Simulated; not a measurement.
# F6TiRb2K, PBEsol: a self-consistent calculation at fixed positions

Program: an electronic-structure code (development build), plane waves with its own PAW datasets. The cell is strained, with displaced atoms. It was generated, and needn't be a real material.

## Input

Lengths are in Å, energies in eV and positions fractional. Keys for the starting density, mixing and convergence are left out.

```yaml
crystal:
  lattice:
    - [-0.010946, 4.552681, 4.56556]
    - [4.59506, -0.013906, 4.568519]
    - [4.577738, 4.538319, 0.003416]
  atoms:
    - { symbol: F, position: [0.801742, 0.204391, 0.185471] }
    - { symbol: F, position: [0.243225, 0.773771, 0.175747] }
    - { symbol: F, position: [0.259053, 0.7647, 0.794561] }
    - { symbol: F, position: [0.795246, 0.232029, 0.779704] }
    - { symbol: F, position: [0.228472, 0.153134, 0.808994] }
    - { symbol: F, position: [0.749314, 0.795915, 0.192576] }
    - { symbol: Ti, position: [0.953992, 0.032394, 0.003368] }
    - { symbol: Rb, position: [0.230684, 0.194555, 0.313415] }
    - { symbol: Rb, position: [0.701539, 0.796619, 0.760027] }
    - { symbol: K, position: [0.508311, 0.498332, 0.480652] }
kpoints:
  mp_grid: { grid: [4, 4, 4], shift: [0.0, 0.5, 0.5] }
magnetization:
  spin_polarized: true
  magnetic_field: 61.19
scf:
  occupations: { method: gaussian, width: 0.0151 }
hamiltonian:
  pseudopotentials: { kind: paw }
  xc: pbesol
basis:
  ecutwfc: 420
```

## Result

- Free energy: -15237.7634 eV per cell, -1523.7763 eV per atom (its zero depends on the PAW datasets)
- Energy extrapolated to zero smearing: -15237.7630 eV per cell
- Valence electrons: 81
- k-points at the start of the run: 32
- Spin: collinear
- Total spin moment of the cell: about 0.9 μB

Electrons near each atom are the smooth valence density's integral over a sphere (radii in Å: F 0.96, Ti 1.40, Rb 1.40, K 1.40). The spheres may overlap, only waves up to 11 Å⁻¹ are summed, and the values aren't ionic charges. The spin moments are the program's own, from other spheres that don't overlap.

| Atom | Electrons | Spin moment, μB |
|---|---|---|
| F 1 | 6.85 | -0.01 |
| F 2 | 6.68 | 0.00 |
| F 3 | 6.67 | 0.00 |
| F 4 | 6.78 | 0.02 |
| F 5 | 6.73 | 0.01 |
| F 6 | 6.70 | 0.01 |
| Ti 7 | 12.97 | 0.50 |
| Rb 8 | 7.44 | 0.00 |
| Rb 9 | 7.45 | 0.00 |
| K 10 | 7.87 | 0.00 |

Long-wave Fourier components of the smooth valence density, as the integral over the cell of the density times exp(-iG·r), in electrons:

| h k l | d, Å | Re | Im |
|---|---|---|---|
| 0 1 0 | 5.290 | 16.4 | -0.48 |
| 1 0 0 | 5.285 | 5.69 | 2.08 |
| 1 1 1 | 5.269 | 13.4 | 0.40 |
| 0 0 1 | 5.263 | 13.8 | 0.35 |
| 0 1 1 | 4.592 | 18.1 | 3.10 |
| 1 1 0 | 4.565 | 18.8 | -7.89 |
| 1 0 1 | 4.552 | 17.0 | 2.01 |
| 1 -1 0 | 3.243 | 9.67 | 8.12 |
| 1 2 1 | 3.240 | 14.3 | -4.64 |
| 1 0 -1 | 3.235 | 11.5 | 4.16 |
| 2 1 1 | 3.224 | 11.6 | 0.25 |
| 0 1 -1 | 3.223 | 13.9 | 0.81 |
| 1 1 2 | 3.223 | 15.3 | 0.38 |
| 0 2 1 | 2.771 | -4.02 | -3.26 |

This state isn't known to be the ground state.
